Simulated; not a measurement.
# Si2CaNi2, r2SCAN: a self-consistent calculation at fixed positions

Program: an electronic-structure code (development build), plane waves with its own PAW datasets. The cell is a known structure type with other elements put in, then strained and with its atoms displaced. It was generated, and needn't be a real material.

## Input

Lengths are in Å, energies in eV and positions fractional. Keys for the starting density, mixing and convergence are left out.

```yaml
crystal:
  lattice:
    - [0.05388, 3.96554, -0.035524]
    - [4.065587, 0.05388, 0.077302]
    - [1.964062, 2.053675, -5.001448]
  atoms:
    - { symbol: Si, position: [0.421698, 0.353416, 0.236231] }
    - { symbol: Si, position: [0.656624, 0.626758, 0.722978] }
    - { symbol: Ca, position: [0.977886, 0.948826, 0.035481] }
    - { symbol: Ni, position: [0.776575, 0.255696, 0.461732] }
    - { symbol: Ni, position: [0.223046, 0.712763, 0.489668] }
kpoints:
  mp_grid: { grid: [5, 5, 4], shift: [0.5, 0.0, 0.0] }
magnetization:
  spin_polarized: false
scf:
  occupations: { method: gaussian, width: 0.2909 }
  lower_state_search: "off"
hamiltonian:
  pseudopotentials: { kind: paw }
  xc: r2scan
basis:
  ecutwfc: 500
```

## Result

- Free energy: -14792.9476 eV per cell, -2958.5895 eV per atom (its zero depends on the PAW datasets)
- Energy extrapolated to zero smearing: -14792.8790 eV per cell
- Valence electrons: 54
- k-points at the start of the run: 51
- Spin: not polarised

Electrons near each atom are the smooth valence density's integral over a sphere (radii in Å: Si 1.40, Ca 1.40, Ni 1.38). The spheres may overlap, only waves up to 11 Å⁻¹ are summed, and the values aren't ionic charges.

| Atom | Electrons |
|---|---|
| Si 1 | 3.66 |
| Si 2 | 3.59 |
| Ca 3 | 8.50 |
| Ni 4 | 17.89 |
| Ni 5 | 17.91 |

Long-wave Fourier components of the smooth valence density, as its integral over the cell times exp(-iG·r), in electrons:

| h k l | d, Å | Re | Im |
|---|---|---|---|
| 0 0 1 | 5.019 | -24.5 | -6.68 |
| 0 1 0 | 3.817 | -0.09 | 1.57 |
| 0 1 1 | 3.716 | 5.41 | 0.52 |
| 1 0 1 | 3.710 | 1.99 | -0.64 |
| 1 0 0 | 3.664 | 9.03 | 1.53 |
| 1 1 1 | 2.877 | -18.2 | -5.44 |
| 1 -1 0 | 2.799 | -19.5 | 1.05 |
| 0 1 -1 | 2.633 | 11.0 | 2.19 |
| 1 0 2 | 2.580 | 5.42 | -1.55 |
| 0 1 2 | 2.535 | 6.44 | 0.07 |
| 1 0 -1 | 2.534 | -1.09 | 2.31 |
| 1 1 0 | 2.511 | 27.7 | 4.51 |
| 0 0 2 | 2.510 | 26.3 | 4.97 |
| 1 -1 1 | 2.487 | 28.6 | -0.42 |

This state isn't known to be the ground state.
